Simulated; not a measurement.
# Ga3Ho, PBE: a self-consistent calculation at fixed positions

Program: an electronic-structure code (development build), plane waves with its own PAW datasets. The cell is a known structure type with other elements put in, at an estimated volume. It was generated, and needn't be a real material.

## Input

Lengths are in Å, energies in eV and positions fractional. Keys for the starting density, mixing and convergence are left out.

```yaml
crystal:
  lattice:
    - [4.663132, 0.0, 0.0]
    - [0.0, 4.663132, 0.0]
    - [0.0, 0.0, 4.663132]
  atoms:
    - { symbol: Ga, position: [0.0, 0.5, 0.5] }
    - { symbol: Ga, position: [0.5, 0.0, 0.5] }
    - { symbol: Ga, position: [0.5, 0.5, 0.0] }
    - { symbol: Ho, position: [0.0, 0.0, 0.0] }
kpoints:
  mp_grid: { grid: [4, 4, 4], shift: [0.0, 0.0, 0.0] }
magnetization:
  spin_polarized: false
scf:
  occupations: { method: fermi_dirac, width: 0.0174 }
  lower_state_search: "off"
hamiltonian:
  pseudopotentials: { kind: paw }
  xc: pbe
basis:
  ecutwfc: 420
```

## Result

- Free energy: -22666.8352 eV per cell, -5666.7088 eV per atom (its zero depends on the PAW datasets)
- Energy extrapolated to zero smearing: -22666.8100 eV per cell
- Valence electrons: 60
- k-points at the start of the run: 10
- Spin: not polarised

Electrons near each atom are the smooth valence density's integral over a sphere (radii in Å: Ga 1.40, Ho 1.40). The spheres may overlap, only waves up to 11 Å⁻¹ are summed, and the values aren't ionic charges.

| Atom | Electrons |
|---|---|
| Ga 1 | 11.64 |
| Ga 2 | 11.64 |
| Ga 3 | 11.64 |
| Ho 4 | 18.75 |

Long-wave Fourier components of the smooth valence density, as its integral over the cell times exp(-iG·r), in electrons:

| h k l | d, Å | Re | Im |
|---|---|---|---|
| 0 0 1 | 4.663 | 6.08 | 0.00 |
| 0 1 0 | 4.663 | 6.08 | 0.00 |
| 1 0 0 | 4.663 | 6.08 | 0.00 |
| 0 1 1 | 3.297 | 4.83 | 0.00 |
| 0 1 -1 | 3.297 | 4.83 | 0.00 |
| 1 0 1 | 3.297 | 4.83 | 0.00 |
| 1 0 -1 | 3.297 | 4.83 | 0.00 |
| 1 1 0 | 3.297 | 4.83 | 0.00 |
| 1 -1 0 | 3.297 | 4.83 | 0.00 |
| 1 1 1 | 2.692 | 38.0 | 0.00 |
| 1 1 -1 | 2.692 | 38.0 | 0.00 |
| 1 -1 1 | 2.692 | 38.0 | 0.00 |
| 1 -1 -1 | 2.692 | 38.0 | 0.00 |
| 0 0 2 | 2.332 | 34.3 | 0.00 |

This state isn't known to be the ground state.
